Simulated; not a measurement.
# EuS2Rb, LDA with spin-orbit coupling: a self-consistent calculation at fixed positions

Program: an electronic-structure code (development build), plane waves with its own PAW datasets. The cell is strained, with displaced atoms. It was generated, and needn't be a real material.

## Input

Lengths are in Å, energies in eV and positions fractional. Keys for the starting density, mixing and convergence are left out.

```yaml
crystal:
  lattice:
    - [2.09387, 3.763958, -0.018515]
    - [-2.110291, 3.773439, 0.053043]
    - [-2.237146, 1.297833, 7.853224]
  atoms:
    - { symbol: Eu, position: [0.537667, 0.990947, 0.477937], spin: 7, spin_axis: [0.48613, 0.87387, -0.0043] }
    - { symbol: S, position: [0.178449, 0.566121, 0.684545] }
    - { symbol: S, position: [0.800443, 0.451931, 0.318335] }
    - { symbol: Rb, position: [0.027391, 0.01309, 0.994849] }
kpoints:
  mp_grid: { grid: [5, 5, 3], shift: [0.5, 0.5, 0.5] }
magnetization:
  noncollinear: true
  spin_orbit: true
scf:
  occupations: { method: fermi_dirac }
hamiltonian:
  pseudopotentials: { kind: paw_fr }
  xc: lda
basis:
  ecutwfc: 420
```

## Result

- Free energy: -13491.1712 eV per cell, -3372.7928 eV per atom (its zero depends on the PAW datasets)
- Energy extrapolated to zero smearing: -13491.0998 eV per cell
- Valence electrons: 38
- k-points at the start of the run: 75
- Spin: spinor wavefunctions
- Total spin moment of the cell: about (1.3, 0.2, -5.8) μB

Electrons near each atom are the smooth valence density's integral over a sphere (radii in Å: Eu 1.40, S 1.32, Rb 1.40). The spheres may overlap, only waves up to 11 Å⁻¹ are summed, and the values aren't ionic charges. The spin moments are the program's own, under a smooth weight round each atom that overlaps its neighbours', so an atom can show some of a neighbour's spin and they needn't add up to the total.

| Atom | Electrons | Spin moment (x, y, z), μB |
|---|---|---|
| Eu 1 | 14.73 | 1.27, 0.19, -5.83 |
| S 2 | 5.24 | -0.03, 0.00, 0.14 |
| S 3 | 5.32 | -0.02, 0.00, 0.09 |
| Rb 4 | 7.44 | 0.00, 0.00, 0.00 |

Long-wave Fourier components of the smooth valence density, as its integral over the cell times exp(-iG·r), in electrons:

| h k l | d, Å | Re | Im |
|---|---|---|---|
| 0 0 1 | 7.808 | -11.8 | -1.78 |
| 0 0 2 | 3.904 | 11.5 | 3.65 |
| 1 1 0 | 3.715 | -6.22 | 0.68 |
| 0 1 1 | 3.652 | -5.33 | -2.44 |
| 1 0 0 | 3.606 | -3.05 | 1.93 |
| 1 1 1 | 3.597 | 9.73 | -1.59 |
| 1 0 -1 | 3.522 | 8.28 | -5.55 |
| 0 1 0 | 3.474 | 9.48 | 0.58 |
| 0 1 2 | 3.163 | 19.1 | 2.82 |
| 1 1 -1 | 3.156 | 19.2 | -4.29 |
| 1 0 1 | 3.071 | 17.8 | -1.34 |
| 1 1 2 | 2.950 | -1.53 | -1.71 |
| 1 0 -2 | 2.922 | -2.08 | 3.90 |
| 0 1 -1 | 2.846 | -1.94 | 0.13 |

This state isn't known to be the ground state.
